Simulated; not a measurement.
# Rb2Si2Os2, r2SCAN0: a self-consistent calculation at fixed positions

Program: an electronic-structure code (development build), plane waves with its own PAW datasets. The cell is a known structure type with other elements put in, at an estimated volume. It was generated, and needn't be a real material.

## Input

Lengths are in Å, energies in eV and positions fractional. Keys for the starting density, mixing and convergence are left out.

```yaml
crystal:
  lattice:
    - [4.403149, 0.0, 0.0]
    - [0.0, 4.403149, 0.0]
    - [0.0, 0.0, 7.35058]
  atoms:
    - { symbol: Rb, position: [0.25, 0.25, 0.679] }
    - { symbol: Rb, position: [0.75, 0.75, 0.321] }
    - { symbol: Si, position: [0.25, 0.25, 0.175] }
    - { symbol: Si, position: [0.75, 0.75, 0.825] }
    - { symbol: Os, position: [0.75, 0.25, 0.0] }
    - { symbol: Os, position: [0.25, 0.75, 0.0] }
kpoints:
  mp_grid: { grid: [2, 2, 1], shift: [0, 0, 0] }
magnetization:
  spin_polarized: false
scf:
  occupations: { method: fermi_dirac }
hamiltonian:
  pseudopotentials: { kind: paw }
  xc: r2scan0
basis:
  ecutwfc: 500
```

## Result

The hybrid ran on the mesh above. Its free energy and density were then corrected to a 4×4×3 mesh, by adding the change that an r2SCAN run showed between the two meshes.

- Free energy: -30618.4965 eV per cell, -5103.0827 eV per atom (its zero depends on the PAW datasets)
- Valence electrons: 58
- k-points at the start of the run: 3
- Spin: not polarised

Electrons near each atom are the smooth valence density's integral over a sphere (radii in Å: Rb 1.40, Si 1.40, Os 1.40). The spheres may overlap, only waves up to 11 Å⁻¹ are summed, and the values aren't ionic charges.

| Atom | Electrons |
|---|---|
| Rb 1 | 7.56 |
| Rb 2 | 7.56 |
| Si 3 | 3.48 |
| Si 4 | 3.48 |
| Os 5 | 14.79 |
| Os 6 | 14.79 |

Long-wave Fourier components of the smooth valence density, as its integral over the cell times exp(-iG·r), in electrons:

| h k l | d, Å | Re | Im |
|---|---|---|---|
| 0 0 1 | 7.351 | 25.4 | 0.00 |
| 0 1 1 | 3.777 | 6.36 | 0.00 |
| 0 1 -1 | 3.777 | -6.36 | 0.00 |
| 1 0 1 | 3.777 | 6.36 | 0.00 |
| 1 0 -1 | 3.777 | -6.36 | 0.00 |
| 0 0 2 | 3.675 | 13.0 | 0.00 |
| 1 1 0 | 3.114 | 7.74 | 0.00 |
| 1 -1 0 | 3.114 | -7.74 | 0.00 |
| 1 1 1 | 2.867 | 20.0 | 0.00 |
| 1 1 -1 | 2.867 | 20.0 | 0.00 |
| 1 -1 1 | 2.867 | -20.0 | 0.00 |
| 1 -1 -1 | 2.867 | -20.0 | 0.00 |
| 0 1 2 | 2.821 | -7.36 | 0.00 |
| 0 1 -2 | 2.821 | 7.36 | 0.00 |

This state isn't known to be the ground state.
